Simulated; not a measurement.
# Au2Se6Cs2, r2SCAN: a self-consistent calculation at fixed positions

Program: an electronic-structure code (development build), plane waves with its own PAW datasets. The cell matches entry 1510105 of the Crystallography Open Database, at 1.021 times its volume per atom.

## Input

Lengths are in Å, energies in eV and positions fractional. Keys for the starting density, mixing and convergence are left out.

```yaml
crystal:
  lattice:
    - [6.527231, 0.0, 0.0]
    - [3.263615, -6.941538, 0.0]
    - [2.906848, 0.0, -7.13369]
  atoms:
    - { symbol: Au, position: [0.578, 0.844, 0.75] }
    - { symbol: Au, position: [0.422, 0.156, 0.25] }
    - { symbol: Se, position: [0.195, 0.61, 0.75] }
    - { symbol: Se, position: [0.805, 0.39, 0.25] }
    - { symbol: Se, position: [0.8047, 0.8226, 0.9443] }
    - { symbol: Se, position: [0.3727, 0.8226, 0.5557] }
    - { symbol: Se, position: [0.1953, 0.1774, 0.0557] }
    - { symbol: Se, position: [0.6273, 0.1774, 0.4443] }
    - { symbol: Cs, position: [0.1476, 0.7048, 0.25] }
    - { symbol: Cs, position: [0.8524, 0.2952, 0.75] }
kpoints:
  mp_grid: { grid: [3, 3, 3], shift: [0.0, 0.5, 0.5] }
magnetization:
  spin_polarized: false
scf:
  occupations: { method: fermi_dirac }
  lower_state_search: "off"
hamiltonian:
  pseudopotentials: { kind: paw }
  xc: r2scan
basis:
  ecutwfc: 500
```

## Result

- Free energy: -70573.4331 eV per cell, -7057.3433 eV per atom (its zero depends on the PAW datasets)
- Energy extrapolated to zero smearing: -70573.4330 eV per cell
- Valence electrons: 152
- k-points at the start of the run: 10
- Spin: not polarised

Electrons near each atom are the smooth valence density's integral over a sphere (radii in Å: Au 1.40, Se 1.40, Cs 1.40). The spheres may overlap, only waves up to 11 Å⁻¹ are summed, and the values aren't ionic charges.

| Atom | Electrons |
|---|---|
| Au 1 | 17.92 |
| Au 2 | 17.92 |
| Se 3 | 14.98 |
| Se 4 | 14.98 |
| Se 5 | 15.06 |
| Se 6 | 15.06 |
| Se 7 | 15.06 |
| Se 8 | 15.06 |
| Cs 9 | 6.67 |
| Cs 10 | 6.67 |

Long-wave Fourier components of the smooth valence density, as the integral over the cell of the density times exp(-iG·r), in electrons:

| h k l | d, Å | Re | Im |
|---|---|---|---|
| 0 1 0 | 6.941 | 18.6 | 0.00 |
| 1 0 0 | 5.542 | -22.0 | 0.00 |
| 1 1 0 | 5.542 | -22.0 | 0.00 |
| 1 0 1 | 5.368 | 26.3 | 0.00 |
| 1 1 1 | 5.368 | -26.3 | 0.00 |
| 0 1 1 | 4.975 | -49.4 | 0.00 |
| 0 1 -1 | 4.975 | 49.4 | 0.00 |
| 1 0 -1 | 3.788 | 22.6 | 0.00 |
| 1 1 -1 | 3.788 | -22.6 | 0.00 |
| 1 2 0 | 3.675 | -30.0 | 0.00 |
| 1 -1 0 | 3.675 | -30.0 | 0.00 |
| 1 0 2 | 3.624 | -21.5 | 0.00 |
| 1 1 2 | 3.624 | -21.5 | 0.00 |
| 1 2 1 | 3.622 | 1.41 | 0.00 |

This state isn't known to be the ground state.
